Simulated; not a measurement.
# LiSi2Pt2, PBE: a self-consistent calculation at fixed positions

Program: an electronic-structure code (development build), plane waves with its own PAW datasets. The cell is a known structure type with other elements put in, then strained and with its atoms displaced. It was generated, and needn't be a real material.

## Input

Lengths are in Å, energies in eV and positions fractional. Keys for the starting density, mixing and convergence are left out.

```yaml
crystal:
  lattice:
    - [-0.024378, 4.105154, 0.010615]
    - [3.965571, -0.024378, -0.034106]
    - [2.010819, 2.027869, -4.544781]
  atoms:
    - { symbol: Li, position: [0.987185, 0.995258, 0.000855] }
    - { symbol: Si, position: [0.387975, 0.374199, 0.243287] }
    - { symbol: Si, position: [0.637818, 0.624261, 0.752574] }
    - { symbol: Pt, position: [0.75122, 0.235333, 0.490083] }
    - { symbol: Pt, position: [0.234491, 0.728579, 0.512102] }
kpoints:
  mp_grid: { grid: [5, 5, 4], shift: [0.5, 0.5, 0.0] }
magnetization:
  spin_polarized: false
scf:
  occupations: { method: fermi_dirac }
  lower_state_search: "off"
hamiltonian:
  pseudopotentials: { kind: paw }
  xc: pbe
basis:
  ecutwfc: 420
```

## Result

- Free energy: -26524.6957 eV per cell, -5304.9391 eV per atom (its zero depends on the PAW datasets)
- Energy extrapolated to zero smearing: -26524.6722 eV per cell
- Valence electrons: 47
- k-points at the start of the run: 51
- Spin: not polarised

Electrons near each atom are the smooth valence density's integral over a sphere (radii in Å: Li 1.40, Si 1.40, Pt 1.40). The spheres may overlap, only waves up to 11 Å⁻¹ are summed, and the values aren't ionic charges.

| Atom | Electrons |
|---|---|
| Li 1 | 2.65 |
| Si 2 | 4.30 |
| Si 3 | 4.40 |
| Pt 4 | 17.48 |
| Pt 5 | 17.47 |

Long-wave Fourier components of the smooth valence density, as its integral over the cell times exp(-iG·r), in electrons:

| h k l | d, Å | Re | Im |
|---|---|---|---|
| 0 0 1 | 4.532 | -25.9 | 0.19 |
| 1 0 0 | 3.747 | 0.91 | 0.43 |
| 1 0 1 | 3.732 | -0.08 | 0.35 |
| 0 1 1 | 3.656 | -1.67 | -0.13 |
| 0 1 0 | 3.610 | -0.86 | -0.01 |
| 1 -1 0 | 2.869 | -17.1 | 1.35 |
| 1 1 1 | 2.835 | -16.7 | -3.10 |
| 1 -1 -1 | 2.442 | 18.8 | -0.96 |
| 1 0 -1 | 2.439 | 0.17 | -0.04 |
| 1 0 2 | 2.427 | 0.76 | 0.02 |
| 0 1 2 | 2.424 | 4.19 | 0.23 |
| 1 1 2 | 2.413 | 18.5 | 2.65 |
| 1 -1 1 | 2.407 | 18.5 | -1.19 |
| 1 1 0 | 2.394 | 18.2 | 2.86 |

This state isn't known to be the ground state.
